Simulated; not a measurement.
# Ba4Zn2N4, a composed functional: a self-consistent calculation at fixed positions

Program: an electronic-structure code (development build), plane waves with its own PAW datasets. The cell is strained, with displaced atoms. It was generated, and needn't be a real material.

## Input

Lengths are in Å, energies in eV and positions fractional. Keys for the starting density, mixing and convergence are left out.

```yaml
crystal:
  lattice:
    - [0.049303, 8.284122, -0.034836]
    - [4.147469, 0.024652, 0.003796]
    - [2.080092, 2.11074, -6.590568]
  atoms:
    - { symbol: Ba, position: [0.156221, 0.363867, 0.327436] }
    - { symbol: Ba, position: [0.663346, 0.376161, 0.309201] }
    - { symbol: Ba, position: [0.336728, 0.659633, 0.680843] }
    - { symbol: Ba, position: [0.848614, 0.677162, 0.683916] }
    - { symbol: Zn, position: [0.002633, 0.997913, 0.005986] }
    - { symbol: Zn, position: [0.49749, 0.993218, 0.009623] }
    - { symbol: "N", position: [0.074617, 0.128294, 0.726195] }
    - { symbol: "N", position: [0.56402, 0.113556, 0.723878] }
    - { symbol: "N", position: [0.415679, 0.868496, 0.276824] }
    - { symbol: "N", position: [0.933062, 0.8719, 0.274527] }
kpoints:
  mp_grid: { grid: [3, 5, 3], shift: [0.0, 0.5, 0.5] }
magnetization:
  spin_polarized: false
scf:
  occupations: { method: cold, width: 0.0137 }
  lower_state_search: "off"
hamiltonian:
  pseudopotentials: { kind: paw }
  xc: { exchange: { rpbe: 0.62, b88: 0.38 }, correlation: pbe }
basis:
  ecutwfc: 420
```

## Result

- Free energy: -32055.2888 eV per cell, -3205.5289 eV per atom (its zero depends on the PAW datasets)
- Energy extrapolated to zero smearing: -32055.2888 eV per cell
- Valence electrons: 84
- k-points at the start of the run: 23
- Spin: not polarised

Electrons near each atom are the smooth valence density's integral over a sphere (radii in Å: Ba 1.40, Zn 1.40, N 1.02). The spheres may overlap, only waves up to 11 Å⁻¹ are summed, and the values aren't ionic charges.

| Atom | Electrons |
|---|---|
| Ba 1 | 7.43 |
| Ba 2 | 7.39 |
| Ba 3 | 7.43 |
| Ba 4 | 7.42 |
| Zn 5 | 12.10 |
| Zn 6 | 12.02 |
| N 7 | 4.75 |
| N 8 | 4.68 |
| N 9 | 4.79 |
| N 10 | 4.79 |

Long-wave Fourier components of the smooth valence density, as its integral over the cell times exp(-iG·r), in electrons:

| h k l | d, Å | Re | Im |
|---|---|---|---|
| 1 0 0 | 7.883 | 0.92 | -1.30 |
| 0 0 1 | 6.584 | 5.95 | -0.98 |
| 1 0 1 | 6.050 | -0.04 | 0.82 |
| 1 0 -1 | 4.428 | -0.77 | 0.28 |
| 2 0 1 | 3.960 | 17.1 | -0.24 |
| 0 1 0 | 3.958 | 19.0 | 2.34 |
| 0 1 1 | 3.954 | 19.1 | 1.09 |
| 2 0 0 | 3.941 | 21.0 | 0.49 |
| 1 1 1 | 3.691 | -0.77 | -1.68 |
| 1 -1 0 | 3.658 | 0.15 | -0.18 |
| 1 0 2 | 3.436 | 0.29 | 0.47 |
| 1 1 0 | 3.427 | -0.11 | -0.66 |
| 1 -1 -1 | 3.396 | 0.63 | -0.86 |
| 0 0 2 | 3.292 | -8.16 | -1.66 |

This state isn't known to be the ground state.
